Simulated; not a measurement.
# Ca3NI, PBE with spin-orbit coupling: a self-consistent calculation at fixed positions

Program: an electronic-structure code (development build), plane waves with its own PAW datasets. The cell is a known structure type with other elements put in, then strained and with its atoms displaced. It was generated, and needn't be a real material.

## Input

Lengths are in Å, energies in eV and positions fractional. Keys for the starting density, mixing and convergence are left out.

```yaml
crystal:
  lattice:
    - [5.173591, 0.001299, 0.005562]
    - [0.001299, 5.169458, 0.005828]
    - [0.005562, 0.005828, 5.173883]
  atoms:
    - { symbol: Ca, position: [0.94835, 0.494833, 0.491661] }
    - { symbol: Ca, position: [0.466745, 0.991622, 0.505091] }
    - { symbol: Ca, position: [0.504611, 0.498325, 0.02234] }
    - { symbol: "N", position: [0.448997, 0.513269, 0.477534] }
    - { symbol: I, position: [0.003702, 0.982773, 0.000355] }
kpoints:
  mp_grid: { grid: [4, 4, 4], shift: [0.5, 0.0, 0.0] }
magnetization:
  noncollinear: true
  spin_orbit: true
scf:
  occupations: { method: fermi_dirac }
hamiltonian:
  pseudopotentials: { kind: paw_fr }
  xc: pbe
basis:
  ecutwfc: 420
```

## Result

- Free energy: -13353.6682 eV per cell, -2670.7336 eV per atom (its zero depends on the PAW datasets)
- Energy extrapolated to zero smearing: -13353.6060 eV per cell
- Valence electrons: 52
- k-points at the start of the run: 32
- Spin: spinor wavefunctions, with every site's spin moment under 0.01 μB

Electrons near each atom are the smooth valence density's integral over a sphere (radii in Å: Ca 1.40, N 1.02, I 1.40). The spheres may overlap, only waves up to 11 Å⁻¹ are summed, and the values aren't ionic charges.

| Atom | Electrons |
|---|---|
| Ca 1 | 8.43 |
| Ca 2 | 8.45 |
| Ca 3 | 8.47 |
| N 4 | 4.62 |
| I 5 | 15.05 |

Long-wave Fourier components of the smooth valence density, as its integral over the cell times exp(-iG·r), in electrons:

| h k l | d, Å | Re | Im |
|---|---|---|---|
| 0 0 1 | 5.174 | 1.47 | -1.96 |
| 1 0 0 | 5.174 | 1.47 | -0.70 |
| 0 1 0 | 5.169 | 1.42 | 1.99 |
| 1 0 1 | 3.662 | 9.37 | 1.39 |
| 0 1 1 | 3.661 | 9.32 | 2.74 |
| 1 1 0 | 3.658 | 9.83 | -2.10 |
| 1 -1 0 | 3.656 | 9.26 | -3.05 |
| 1 0 -1 | 3.654 | 9.36 | -0.45 |
| 0 1 -1 | 3.653 | 9.26 | -1.28 |
| 1 1 1 | 2.991 | 22.8 | 2.14 |
| 1 -1 -1 | 2.986 | 23.0 | 0.74 |
| 1 -1 1 | 2.986 | 23.2 | -1.57 |
| 1 1 -1 | 2.982 | 22.7 | 4.50 |
| 0 0 2 | 2.587 | 26.2 | -0.32 |

This state isn't known to be the ground state.
